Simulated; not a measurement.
# Ca2H6SnO6, a composed functional: a self-consistent calculation at fixed positions

Program: an electronic-structure code (development build), plane waves with its own PAW datasets. The cell is a known structure type with other elements put in, at an estimated volume. It was generated, and needn't be a real material.

## Input

Lengths are in Å, energies in eV and positions fractional. Keys for the starting density, mixing and convergence are left out.

```yaml
crystal:
  lattice:
    - [3.038854, 1.754487, 4.831047]
    - [-3.038854, 1.754487, 4.831047]
    - [0.0, -3.508965, 4.831047]
  atoms:
    - { symbol: Ca, position: [0.3322, 0.3322, 0.3322] }
    - { symbol: Ca, position: [0.6678, 0.6678, 0.6678] }
    - { symbol: H, position: [0.410708, 0.174656, 0.858802] }
    - { symbol: H, position: [0.858802, 0.410708, 0.174656] }
    - { symbol: H, position: [0.174656, 0.858802, 0.410708] }
    - { symbol: H, position: [0.589292, 0.825344, 0.141198] }
    - { symbol: H, position: [0.141198, 0.589292, 0.825344] }
    - { symbol: H, position: [0.825344, 0.141198, 0.589292] }
    - { symbol: Sn, position: [0.0, 0.0, 0.0] }
    - { symbol: O, position: [0.3692, 0.0837, 0.7886] }
    - { symbol: O, position: [0.7886, 0.3692, 0.0837] }
    - { symbol: O, position: [0.0837, 0.7886, 0.3692] }
    - { symbol: O, position: [0.6308, 0.9163, 0.2114] }
    - { symbol: O, position: [0.2114, 0.6308, 0.9163] }
    - { symbol: O, position: [0.9163, 0.2114, 0.6308] }
kpoints:
  mp_grid: { grid: [4, 4, 4], shift: [0.5, 0.5, 0.5] }
magnetization:
  spin_polarized: false
scf:
  occupations: { method: fermi_dirac }
  lower_state_search: "off"
hamiltonian:
  pseudopotentials: { kind: paw }
  xc:
    exchange: { pbe: { weight: 1.0, kappa: 1.022, mu: 0.2189 } }
    correlation: pbesol
basis:
  ecutwfc: 420
```

## Result

- Free energy: -13198.3818 eV per cell, -879.8921 eV per atom (its zero depends on the PAW datasets)
- Energy extrapolated to zero smearing: -13198.3645 eV per cell
- Valence electrons: 76
- k-points at the start of the run: 12
- Spin: not polarised

Electrons near each atom are the smooth valence density's integral over a sphere (radii in Å: Ca 1.40, H 0.66, Sn 1.40, O 0.95). The spheres may overlap, only waves up to 11 Å⁻¹ are summed, and the values aren't ionic charges.

| Atom | Electrons |
|---|---|
| Ca 1 | 8.49 |
| Ca 2 | 8.49 |
| H 3 | 1.00 |
| H 4 | 1.00 |
| H 5 | 1.00 |
| H 6 | 1.00 |
| H 7 | 1.00 |
| H 8 | 1.00 |
| Sn 9 | 12.70 |
| O 10 | 5.86 |
| O 11 | 5.86 |
| O 12 | 5.86 |
| O 13 | 5.86 |
| O 14 | 5.86 |
| O 15 | 5.86 |

Long-wave Fourier components of the smooth valence density, as its integral over the cell times exp(-iG·r), in electrons:

| h k l | d, Å | Re | Im |
|---|---|---|---|
| 0 0 1 | 4.947 | 8.45 | 0.00 |
| 0 1 0 | 4.947 | 8.45 | 0.00 |
| 1 0 0 | 4.947 | 8.45 | 0.00 |
| 1 1 1 | 4.831 | 23.6 | 0.00 |
| 0 1 1 | 4.259 | 6.01 | 0.00 |
| 1 0 1 | 4.259 | 6.01 | 0.00 |
| 1 1 0 | 4.259 | 6.01 | 0.00 |
| 0 1 -1 | 3.039 | 5.72 | 0.00 |
| 1 0 -1 | 3.039 | 5.72 | 0.00 |
| 1 -1 0 | 3.039 | 5.72 | 0.00 |
| 1 1 2 | 2.985 | 0.12 | 0.00 |
| 1 2 1 | 2.985 | 0.12 | 0.00 |
| 2 1 1 | 2.985 | 0.12 | 0.00 |
| 1 1 -1 | 2.589 | -2.81 | 0.00 |

This state isn't known to be the ground state.
